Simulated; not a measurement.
# Au2Pd2Sr4, a composed functional +U: a self-consistent calculation at fixed positions

Program: an electronic-structure code (development build), plane waves with its own PAW datasets. The cell is a known structure type with other elements put in, at an estimated volume. It was generated, and needn't be a real material.

## Input

Lengths are in Å, energies in eV and positions fractional. Keys for the starting density, mixing and convergence are left out.

```yaml
crystal:
  lattice:
    - [3.88571, 0.0, 0.0]
    - [1.942855, -9.742469, 0.0]
    - [0.0, 0.0, -5.376428]
  atoms:
    - { symbol: Au, position: [0.041, 0.918, 0.75] }
    - { symbol: Au, position: [0.959, 0.082, 0.25] }
    - { symbol: Pd, position: [0.8, 0.4, 0.75] }
    - { symbol: Pd, position: [0.2, 0.6, 0.25] }
    - { symbol: Sr, position: [0.215, 0.57, 0.75] }
    - { symbol: Sr, position: [0.785, 0.43, 0.25] }
    - { symbol: Sr, position: [0.401, 0.198, 0.75] }
    - { symbol: Sr, position: [0.599, 0.802, 0.25] }
kpoints:
  mp_grid: { grid: [5, 2, 4], shift: [0.0, 0.0, 0.0] }
magnetization:
  spin_polarized: false
scf:
  occupations: { method: fermi_dirac }
  lower_state_search: "off"
hamiltonian:
  pseudopotentials: { kind: paw }
  xc:
    exchange: { pbe: { weight: 1.0, kappa: 0.56, mu: 0.1109 } }
    correlation: pbesol
  hubbard:
    projectors: all-electron-ortho-atomic
    sites: [{ species: Pd, l: d, u_eff: 2.82 }]
basis:
  ecutwfc: 420
```

## Result

- Free energy: -53684.3950 eV per cell, -6710.5494 eV per atom (its zero depends on the PAW datasets)
- Energy extrapolated to zero smearing: -53684.3408 eV per cell
- Valence electrons: 114
- k-points at the start of the run: 18
- Spin: not polarised

Electrons near each atom are the smooth valence density's integral over a sphere (radii in Å: Au 1.40, Pd 1.40, Sr 1.40). The spheres may overlap, only waves up to 11 Å⁻¹ are summed, and the values aren't ionic charges.

| Atom | Electrons |
|---|---|
| Au 1 | 17.72 |
| Au 2 | 17.72 |
| Pd 3 | 17.69 |
| Pd 4 | 17.69 |
| Sr 5 | 8.44 |
| Sr 6 | 8.44 |
| Sr 7 | 8.11 |
| Sr 8 | 8.11 |

Eigenvalues of the Hubbard occupation matrices (for one spin):

- Pd 3 4d: 0.98 0.98 0.98 0.98 0.98
- Pd 4 4d: 0.98 0.98 0.98 0.98 0.98

Long-wave Fourier components of the smooth valence density, as its integral over the cell times exp(-iG·r), in electrons:

| h k l | d, Å | Re | Im |
|---|---|---|---|
| 0 1 0 | 9.742 | -7.02 | 0.00 |
| 0 2 0 | 4.871 | 23.5 | 0.00 |
| 0 1 1 | 4.707 | 9.58 | 0.00 |
| 0 1 -1 | 4.707 | -9.58 | 0.00 |
| 1 0 0 | 3.811 | 28.6 | 0.00 |
| 1 1 0 | 3.811 | 28.6 | 0.00 |
| 0 2 1 | 3.610 | -33.1 | 0.00 |
| 0 2 -1 | 3.610 | 33.1 | 0.00 |
| 1 2 0 | 3.334 | -5.72 | 0.00 |
| 1 -1 0 | 3.334 | -5.72 | 0.00 |
| 0 3 0 | 3.248 | -2.71 | 0.00 |
| 1 0 1 | 3.109 | -1.68 | 0.00 |
| 1 0 -1 | 3.109 | 1.68 | 0.00 |
| 1 1 1 | 3.109 | 1.68 | 0.00 |

This state isn't known to be the ground state.
